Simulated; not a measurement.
# Pt4Ho2, PBE: a self-consistent calculation at fixed positions

Program: an electronic-structure code (development build), plane waves with its own PAW datasets. The cell is strained, with displaced atoms. It was generated, and needn't be a real material.

## Input

Lengths are in Å, energies in eV and positions fractional. Keys for the starting density, mixing and convergence are left out.

```yaml
crystal:
  lattice:
    - [0.024657, 3.75042, 3.745901]
    - [3.749727, 0.046576, 3.723983]
    - [3.749581, 3.728356, 0.046721]
  atoms:
    - { symbol: Pt, position: [0.589873, 0.624077, 0.620653] }
    - { symbol: Pt, position: [0.167114, 0.577036, 0.617514] }
    - { symbol: Pt, position: [0.642714, 0.591216, 0.152358] }
    - { symbol: Pt, position: [0.652604, 0.14207, 0.655945] }
    - { symbol: Ho, position: [0.01633, 0.98136, 0.018331] }
    - { symbol: Ho, position: [0.218784, 0.265096, 0.26713] }
kpoints:
  mp_grid: { grid: [4, 4, 4], shift: [0.5, 0.5, 0.5] }
magnetization:
  spin_polarized: true
scf:
  occupations: { method: fermi_dirac }
hamiltonian:
  pseudopotentials: { kind: paw }
  xc: pbe
basis:
  ecutwfc: 420
```

## Result

- Free energy: -72733.8992 eV per cell, -12122.3165 eV per atom (its zero depends on the PAW datasets)
- Energy extrapolated to zero smearing: -72733.7828 eV per cell
- Valence electrons: 114
- k-points at the start of the run: 32
- Spin: collinear
- Total spin moment of the cell: about 7.3 μB

Electrons near each atom are the smooth valence density's integral over a sphere (radii in Å: Pt 1.40, Ho 1.40). The spheres may overlap, only waves up to 11 Å⁻¹ are summed, and the values aren't ionic charges. The spin moments are the program's own, from other spheres that don't overlap.

| Atom | Electrons | Spin moment, μB |
|---|---|---|
| Pt 1 | 17.56 | 0.02 |
| Pt 2 | 17.48 | 0.02 |
| Pt 3 | 17.44 | 0.02 |
| Pt 4 | 17.53 | 0.02 |
| Ho 5 | 19.03 | 3.61 |
| Ho 6 | 19.11 | 3.59 |

Long-wave Fourier components of the smooth valence density, as its integral over the cell times exp(-iG·r), in electrons:

| h k l | d, Å | Re | Im |
|---|---|---|---|
| 1 1 1 | 4.343 | -9.26 | 2.80 |
| 1 0 0 | 4.305 | -1.89 | -0.16 |
| 0 1 0 | 4.271 | -10.4 | -1.49 |
| 0 0 1 | 4.271 | -5.53 | 0.86 |
| 0 1 1 | 3.737 | 8.42 | 3.35 |
| 1 0 1 | 3.716 | 4.55 | -4.23 |
| 1 1 0 | 3.711 | 7.30 | -1.45 |
| 2 1 1 | 2.650 | 23.2 | -10.3 |
| 1 1 2 | 2.643 | 22.6 | -9.03 |
| 1 2 1 | 2.642 | 25.5 | 6.71 |
| 1 -1 0 | 2.626 | 24.3 | 5.60 |
| 1 0 -1 | 2.625 | 24.1 | 8.16 |
| 0 1 -1 | 2.602 | 24.2 | 0.73 |
| 1 2 2 | 2.263 | 13.4 | -26.0 |

This state isn't known to be the ground state. An open f shell has many self-consistent states, and a run often ends in a higher one.
